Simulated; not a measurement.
# PdMn, PBE: a self-consistent calculation at fixed positions

Program: an electronic-structure code (development build), plane waves with its own PAW datasets. The cell matches entry 1522069 of the Crystallography Open Database, at 0.990 times its volume per atom.

## Input

Lengths are in Å, energies in eV and positions fractional. Keys for the starting density, mixing and convergence are left out.

```yaml
crystal:
  lattice:
    - [2.723848, 0.0, 0.0]
    - [0.0, 2.723848, 0.0]
    - [0.0, 0.0, 2.723848]
  atoms:
    - { symbol: Pd, position: [0.5, 0.5, 0.5] }
    - { symbol: Mn, position: [0.0, 0.0, 0.0] }
kpoints:
  mp_grid: { grid: [7, 7, 7], shift: [0.0, 0.0, 0.0] }
magnetization:
  spin_polarized: false
scf:
  occupations: { method: fermi_dirac }
  lower_state_search: "off"
hamiltonian:
  pseudopotentials: { kind: paw }
  xc: pbe
basis:
  ecutwfc: 420
```

## Result

- Free energy: -10868.9074 eV per cell, -5434.4537 eV per atom (its zero depends on the PAW datasets)
- Energy extrapolated to zero smearing: -10868.8443 eV per cell
- Valence electrons: 33
- k-points at the start of the run: 20
- Spin: not polarised

Electrons near each atom are the smooth valence density's integral over a sphere (radii in Å: Pd 1.40, Mn 1.40). The spheres may overlap, only waves up to 11 Å⁻¹ are summed, and the values aren't ionic charges.

| Atom | Electrons |
|---|---|
| Pd 1 | 18.39 |
| Mn 2 | 15.90 |

Long-wave Fourier components of the smooth valence density, as its integral over the cell times exp(-iG·r), in electrons:

| h k l | d, Å | Re | Im |
|---|---|---|---|
| 0 0 1 | 2.724 | -0.88 | 0.00 |
| 0 1 0 | 2.724 | -0.88 | 0.00 |
| 1 0 0 | 2.724 | -0.88 | 0.00 |
| 0 1 1 | 1.926 | 14.1 | 0.00 |
| 0 1 -1 | 1.926 | 14.1 | 0.00 |
| 1 0 1 | 1.926 | 14.1 | 0.00 |
| 1 0 -1 | 1.926 | 14.1 | 0.00 |
| 1 1 0 | 1.926 | 14.1 | 0.00 |
| 1 -1 0 | 1.926 | 14.1 | 0.00 |
| 1 1 1 | 1.573 | 0.87 | 0.00 |
| 1 1 -1 | 1.573 | 0.87 | 0.00 |
| 1 -1 1 | 1.573 | 0.87 | 0.00 |
| 1 -1 -1 | 1.573 | 0.87 | 0.00 |
| 0 0 2 | 1.362 | 7.62 | 0.00 |

This state isn't known to be the ground state.
